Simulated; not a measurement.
# Eu2As2Ag2, PBE: a self-consistent calculation at fixed positions

Program: an electronic-structure code (development build), plane waves with its own PAW datasets. The cell is disordered. It was generated, and needn't be a real material.

## Input

Lengths are in Å, energies in eV and positions fractional. Keys for the starting density, mixing and convergence are left out.

```yaml
crystal:
  lattice:
    - [5.243864, -0.73009, 3.548298]
    - [0.022934, 5.049856, -0.776632]
    - [-0.913549, 0.575431, 4.942961]
  atoms:
    - { symbol: Eu, position: [0.832249, 0.321927, 0.461744] }
    - { symbol: Eu, position: [0.480728, 0.704797, 0.398903] }
    - { symbol: As, position: [0.050772, 0.328083, 0.866284] }
    - { symbol: As, position: [0.25821, 0.149051, 0.428064] }
    - { symbol: Ag, position: [0.837309, 0.837677, 0.789966] }
    - { symbol: Ag, position: [0.354896, 0.069531, 0.901517] }
kpoints:
  mp_grid: { grid: [3, 4, 4], shift: [0.0, 0.0, 0.0] }
magnetization:
  spin_polarized: false
scf:
  occupations: { method: fermi_dirac }
  lower_state_search: "off"
hamiltonian:
  pseudopotentials: { kind: paw }
  xc: pbe
basis:
  ecutwfc: 420
```

## Result

- Free energy: -42414.1156 eV per cell, -7069.0193 eV per atom (its zero depends on the PAW datasets)
- Energy extrapolated to zero smearing: -42413.2820 eV per cell
- Valence electrons: 102
- k-points at the start of the run: 26
- Spin: not polarised

Electrons near each atom are the smooth valence density's integral over a sphere (radii in Å: Eu 1.40, As 1.40, Ag 1.40). The spheres may overlap, only waves up to 11 Å⁻¹ are summed, and the values aren't ionic charges.

| Atom | Electrons |
|---|---|
| Eu 1 | 14.85 |
| Eu 2 | 14.80 |
| As 3 | 14.24 |
| As 4 | 14.31 |
| Ag 5 | 18.07 |
| Ag 6 | 18.13 |

Long-wave Fourier components of the smooth valence density, as its integral over the cell times exp(-iG·r), in electrons:

| h k l | d, Å | Re | Im |
|---|---|---|---|
| 1 0 0 | 5.776 | 3.34 | -5.75 |
| 0 1 0 | 5.008 | 15.2 | -13.8 |
| 0 0 1 | 4.671 | -8.95 | 17.8 |
| 1 0 1 | 4.591 | 0.04 | 9.62 |
| 1 -1 0 | 4.212 | 8.84 | 2.35 |
| 1 -1 1 | 3.596 | 4.46 | 1.19 |
| 0 1 1 | 3.488 | 8.74 | 11.3 |
| 1 1 0 | 3.464 | -25.4 | -26.5 |
| 0 1 -1 | 3.348 | 10.4 | -9.55 |
| 1 1 1 | 3.206 | -29.6 | -4.22 |
| 1 0 -1 | 3.098 | 11.0 | -19.8 |
| 2 0 1 | 3.029 | -2.05 | -3.72 |
| 2 0 0 | 2.888 | -6.17 | 28.3 |
| 2 -1 1 | 2.824 | -25.6 | 44.4 |

This state isn't known to be the ground state.
